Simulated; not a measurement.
# Pb4Tb4Ca4, PBE: a self-consistent calculation at fixed positions

Program: an electronic-structure code (development build), plane waves with its own PAW datasets. The cell is a known structure type with other elements put in, then strained and with its atoms displaced. It was generated, and needn't be a real material.

## Input

Lengths are in Å, energies in eV and positions fractional. Keys for the starting density, mixing and convergence are left out.

```yaml
crystal:
  lattice:
    - [8.073387, 0.029805, -0.010583]
    - [0.018176, 4.986579, 0.099751]
    - [-0.012114, 0.187237, 9.367499]
  atoms:
    - { symbol: Pb, position: [0.310675, 0.231228, 0.401505] }
    - { symbol: Pb, position: [0.236154, 0.725389, 0.887306] }
    - { symbol: Pb, position: [0.732912, 0.283606, 0.108435] }
    - { symbol: Pb, position: [0.739847, 0.700104, 0.628368] }
    - { symbol: Tb, position: [0.00499, 0.222997, 0.692814] }
    - { symbol: Tb, position: [0.47456, 0.764693, 0.179899] }
    - { symbol: Tb, position: [0.522717, 0.254198, 0.839113] }
    - { symbol: Tb, position: [0.964939, 0.720979, 0.310479] }
    - { symbol: Ca, position: [0.135403, 0.253355, 0.072479] }
    - { symbol: Ca, position: [0.339917, 0.770206, 0.558835] }
    - { symbol: Ca, position: [0.639886, 0.229155, 0.413767] }
    - { symbol: Ca, position: [0.86107, 0.726368, 0.939239] }
kpoints:
  mp_grid: { grid: [3, 4, 2], shift: [0.5, 0.5, 0.5] }
magnetization:
  spin_polarized: false
scf:
  occupations: { method: fermi_dirac }
  lower_state_search: "off"
hamiltonian:
  pseudopotentials: { kind: paw }
  xc: pbe
basis:
  ecutwfc: 420
```

## Result

- Free energy: -94652.0356 eV per cell, -7887.6696 eV per atom (its zero depends on the PAW datasets)
- Energy extrapolated to zero smearing: -94650.2160 eV per cell
- Valence electrons: 172
- k-points at the start of the run: 12
- Spin: not polarised

Electrons near each atom are the smooth valence density's integral over a sphere (radii in Å: Pb 1.40, Tb 1.40, Ca 1.40). The spheres may overlap, only waves up to 11 Å⁻¹ are summed, and the values aren't ionic charges.

| Atom | Electrons |
|---|---|
| Pb 1 | 12.31 |
| Pb 2 | 12.23 |
| Pb 3 | 12.30 |
| Pb 4 | 12.19 |
| Tb 5 | 16.79 |
| Tb 6 | 16.82 |
| Tb 7 | 16.81 |
| Tb 8 | 16.79 |
| Ca 9 | 8.49 |
| Ca 10 | 8.56 |
| Ca 11 | 8.61 |
| Ca 12 | 8.57 |

Long-wave Fourier components of the smooth valence density, as its integral over the cell times exp(-iG·r), in electrons:

| h k l | d, Å | Re | Im |
|---|---|---|---|
| 0 0 1 | 9.362 | 4.90 | -0.80 |
| 1 0 0 | 8.073 | -4.73 | 3.31 |
| 1 0 -1 | 6.122 | -4.97 | -4.32 |
| 1 0 1 | 6.105 | -4.29 | 6.94 |
| 0 1 0 | 4.984 | -4.64 | -0.51 |
| 0 0 2 | 4.681 | -12.3 | 2.82 |
| 0 1 1 | 4.474 | 10.1 | -0.68 |
| 0 1 -1 | 4.328 | -18.2 | -0.79 |
| 1 1 0 | 4.255 | -0.74 | -1.11 |
| 1 -1 0 | 4.227 | -5.38 | -11.7 |
| 1 0 -2 | 4.054 | -21.0 | -0.88 |
| 1 0 2 | 4.045 | 9.55 | -9.94 |
| 2 0 0 | 4.037 | 11.2 | 6.73 |
| 1 1 1 | 3.922 | 15.7 | 8.56 |

This state isn't known to be the ground state.
